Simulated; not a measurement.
# HfCo2Sn, LDA: a self-consistent calculation at fixed positions

Program: an electronic-structure code (development build), plane waves with its own PAW datasets. The cell is a known structure type with other elements put in, at an estimated volume, with no exact symmetry. It was generated, and needn't be a real material.

## Input

Lengths are in Å, energies in eV and positions fractional. Keys for the starting density, mixing and convergence are left out.

```yaml
crystal:
  lattice:
    - [0.02778, 3.170503, 3.1662]
    - [3.175683, 0.022164, 3.171816]
    - [3.17388, 3.174316, 0.023967]
  atoms:
    - { symbol: Hf, position: [0.997641, 0.011739, 0.99111] }
    - { symbol: Co, position: [0.233527, 0.245996, 0.273018], spin: 2.11, spin_axis: [0.0, 0.0, 1.0] }
    - { symbol: Co, position: [0.742231, 0.766766, 0.74278], spin: 2.11, spin_axis: [0.86603, 0.0, -0.5] }
    - { symbol: Sn, position: [0.509749, 0.508387, 0.483955] }
kpoints:
  mp_grid: { grid: [5, 5, 5], shift: [0.0, 0.0, 0.0] }
magnetization:
  noncollinear: true
  spin_orbit: false
scf:
  occupations: { method: fermi_dirac }
hamiltonian:
  pseudopotentials: { kind: paw }
  xc: lda
basis:
  ecutwfc: 420
```

## Result

The moments were held by a constraint that the input above leaves out: spin_locking {"lock_directions": true}.

- Free energy: -31483.2703 eV per cell, -7870.8176 eV per atom (its zero depends on the PAW datasets)
- Energy extrapolated to zero smearing: -31483.1912 eV per cell
- Valence electrons: 74
- k-points at the start of the run: 63
- Spin: spinor wavefunctions, with every site's spin moment under 0.01 μB

Electrons near each atom are the smooth valence density's integral over a sphere (radii in Å: Hf 1.40, Co 1.39, Sn 1.40). The spheres may overlap, only waves up to 11 Å⁻¹ are summed, and the values aren't ionic charges.

| Atom | Electrons |
|---|---|
| Hf 1 | 24.09 |
| Co 2 | 16.83 |
| Co 3 | 16.81 |
| Sn 4 | 12.49 |

Long-wave Fourier components of the smooth valence density, as the integral over the cell of the density times exp(-iG·r), in electrons:

| h k l | d, Å | Re | Im |
|---|---|---|---|
| 1 1 1 | 3.677 | 10.1 | 0.07 |
| 0 1 0 | 3.643 | 11.8 | -1.01 |
| 0 0 1 | 3.640 | 7.36 | 0.27 |
| 1 0 0 | 3.634 | 10.8 | 0.92 |
| 1 0 1 | 3.161 | 0.54 | 0.93 |
| 0 1 1 | 3.161 | 0.63 | 2.44 |
| 1 1 0 | 3.157 | 0.56 | -2.98 |
| 1 1 2 | 2.244 | 40.5 | -0.08 |
| 1 2 1 | 2.244 | 40.6 | -2.57 |
| 2 1 1 | 2.240 | 40.6 | 1.03 |
| 0 1 -1 | 2.227 | 40.0 | -2.46 |
| 1 -1 0 | 2.226 | 40.2 | 3.58 |
| 1 0 -1 | 2.223 | 39.9 | 1.09 |
| 1 2 2 | 1.916 | 6.00 | -0.35 |
